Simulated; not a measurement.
# F8Zn2, r2SCAN: a self-consistent calculation at fixed positions

Program: an electronic-structure code (development build), plane waves with its own PAW datasets. The cell is a known structure type with other elements put in, at an estimated volume. It was generated, and needn't be a real material.

## Input

Lengths are in Å, energies in eV and positions fractional. Keys for the starting density, mixing and convergence are left out.

```yaml
crystal:
  lattice:
    - [-3.219419, 3.219419, 2.832072]
    - [3.219419, -3.219419, 2.832072]
    - [3.219419, 3.219419, -2.832072]
  atoms:
    - { symbol: F, position: [0.3625, 0.7992, 0.5633] }
    - { symbol: F, position: [0.7992, 0.7359, 0.4367] }
    - { symbol: F, position: [0.7359, 0.7992, 0.9367] }
    - { symbol: F, position: [0.7992, 0.3625, 0.0633] }
    - { symbol: F, position: [0.6375, 0.2008, 0.4367] }
    - { symbol: F, position: [0.2008, 0.6375, 0.9367] }
    - { symbol: F, position: [0.2641, 0.2008, 0.0633] }
    - { symbol: F, position: [0.2008, 0.2641, 0.5633] }
    - { symbol: Zn, position: [0.875, 0.125, 0.75] }
    - { symbol: Zn, position: [0.125, 0.875, 0.25] }
kpoints:
  mp_grid: { grid: [4, 4, 4], shift: [0.0, 0.0, 0.0] }
magnetization:
  spin_polarized: false
scf:
  occupations: { method: fermi_dirac }
  lower_state_search: "off"
hamiltonian:
  pseudopotentials: { kind: paw }
  xc: r2scan
basis:
  ecutwfc: 500
```

## Result

- Free energy: -13117.2256 eV per cell, -1311.7226 eV per atom (its zero depends on the PAW datasets)
- Energy extrapolated to zero smearing: -13116.9225 eV per cell
- Valence electrons: 80
- k-points at the start of the run: 13
- Spin: not polarised

Electrons near each atom are the smooth valence density's integral over a sphere (radii in Å: F 0.96, Zn 1.40). The spheres may overlap, only waves up to 11 Å⁻¹ are summed, and the values aren't ionic charges.

| Atom | Electrons |
|---|---|
| F 1 | 6.53 |
| F 2 | 6.53 |
| F 3 | 6.53 |
| F 4 | 6.53 |
| F 5 | 6.53 |
| F 6 | 6.53 |
| F 7 | 6.53 |
| F 8 | 6.53 |
| Zn 9 | 11.21 |
| Zn 10 | 11.21 |

Long-wave Fourier components of the smooth valence density, as its integral over the cell times exp(-iG·r), in electrons:

| h k l | d, Å | Re | Im |
|---|---|---|---|
| 0 1 0 | 4.253 | 11.9 | 0.00 |
| 0 1 -1 | 4.253 | -11.9 | 0.00 |
| 1 0 0 | 4.253 | 11.9 | 0.00 |
| 1 0 -1 | 4.253 | 11.9 | 0.00 |
| 1 -1 1 | 3.219 | -23.6 | 0.00 |
| 1 -1 -1 | 3.219 | 23.6 | 0.00 |
| 0 1 1 | 2.567 | -0.56 | 0.00 |
| 0 1 -2 | 2.567 | 0.56 | 0.00 |
| 1 0 1 | 2.567 | 0.56 | 0.00 |
| 1 0 -2 | 2.567 | 0.56 | 0.00 |
| 1 -2 0 | 2.567 | 0.56 | 0.00 |
| 1 -2 1 | 2.567 | 0.56 | 0.00 |
| 2 -1 0 | 2.567 | 0.56 | 0.00 |
| 2 -1 -1 | 2.567 | -0.56 | 0.00 |

This state isn't known to be the ground state.
